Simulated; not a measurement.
# B2Zn3Yb, RPBE: a self-consistent calculation at fixed positions

Program: an electronic-structure code (development build), plane waves with its own PAW datasets. The cell is a known structure type with other elements put in, then strained and with its atoms displaced. It was generated, and needn't be a real material.

## Input

Lengths are in Å, energies in eV and positions fractional. Keys for the starting density, mixing and convergence are left out.

```yaml
crystal:
  lattice:
    - [5.655637, 0.050722, 0.145811]
    - [-2.783892, 4.782907, -0.00681]
    - [0.0819, 0.042868, 3.063305]
  atoms:
    - { symbol: B, position: [0.330136, 0.660805, 0.963954] }
    - { symbol: B, position: [0.668164, 0.324023, 0.989528] }
    - { symbol: Zn, position: [0.494993, 0.998662, 0.508509] }
    - { symbol: Zn, position: [0.492487, 0.497362, 0.496795] }
    - { symbol: Zn, position: [0.002988, 0.496844, 0.515822] }
    - { symbol: Yb, position: [0.001427, 0.002838, 0.992711] }
kpoints:
  mp_grid: { grid: [4, 4, 6], shift: [0.0, 0.0, 0.0] }
magnetization:
  spin_polarized: false
scf:
  occupations: { method: methfessel_paxton, width: 0.0142 }
  lower_state_search: "off"
hamiltonian:
  pseudopotentials: { kind: paw }
  xc: rpbe
basis:
  ecutwfc: 420
```

## Result

- Free energy: -24091.9471 eV per cell, -4015.3245 eV per atom (its zero depends on the PAW datasets)
- Energy extrapolated to zero smearing: -24091.9471 eV per cell
- Valence electrons: 66
- k-points at the start of the run: 52
- Spin: not polarised

Electrons near each atom are the smooth valence density's integral over a sphere (radii in Å: B 1.15, Zn 1.40, Yb 1.40). The spheres may overlap, only waves up to 11 Å⁻¹ are summed, and the values aren't ionic charges.

| Atom | Electrons |
|---|---|
| B 1 | 2.75 |
| B 2 | 2.70 |
| Zn 3 | 11.67 |
| Zn 4 | 11.62 |
| Zn 5 | 11.63 |
| Yb 6 | 22.15 |

Long-wave Fourier components of the smooth valence density, as its integral over the cell times exp(-iG·r), in electrons:

| h k l | d, Å | Re | Im |
|---|---|---|---|
| 1 0 0 | 4.907 | 7.85 | -1.21 |
| 1 -1 0 | 4.835 | 7.65 | 0.76 |
| 0 1 0 | 4.806 | 7.77 | -0.75 |
| 0 0 1 | 3.059 | -6.10 | 2.35 |
| 2 -1 0 | 2.825 | 10.2 | 0.18 |
| 1 1 0 | 2.808 | 10.1 | -0.12 |
| 1 -2 0 | 2.767 | 9.90 | -0.50 |
| 1 0 1 | 2.668 | 22.2 | 1.70 |
| 1 -1 1 | 2.622 | 21.5 | -1.02 |
| 0 1 1 | 2.613 | 21.5 | 0.20 |
| 0 1 -1 | 2.550 | 21.5 | -0.43 |
| 1 -1 -1 | 2.550 | 21.4 | 0.61 |
| 1 0 -1 | 2.530 | 21.1 | -0.41 |
| 2 0 0 | 2.454 | 35.6 | 0.63 |

This state isn't known to be the ground state.
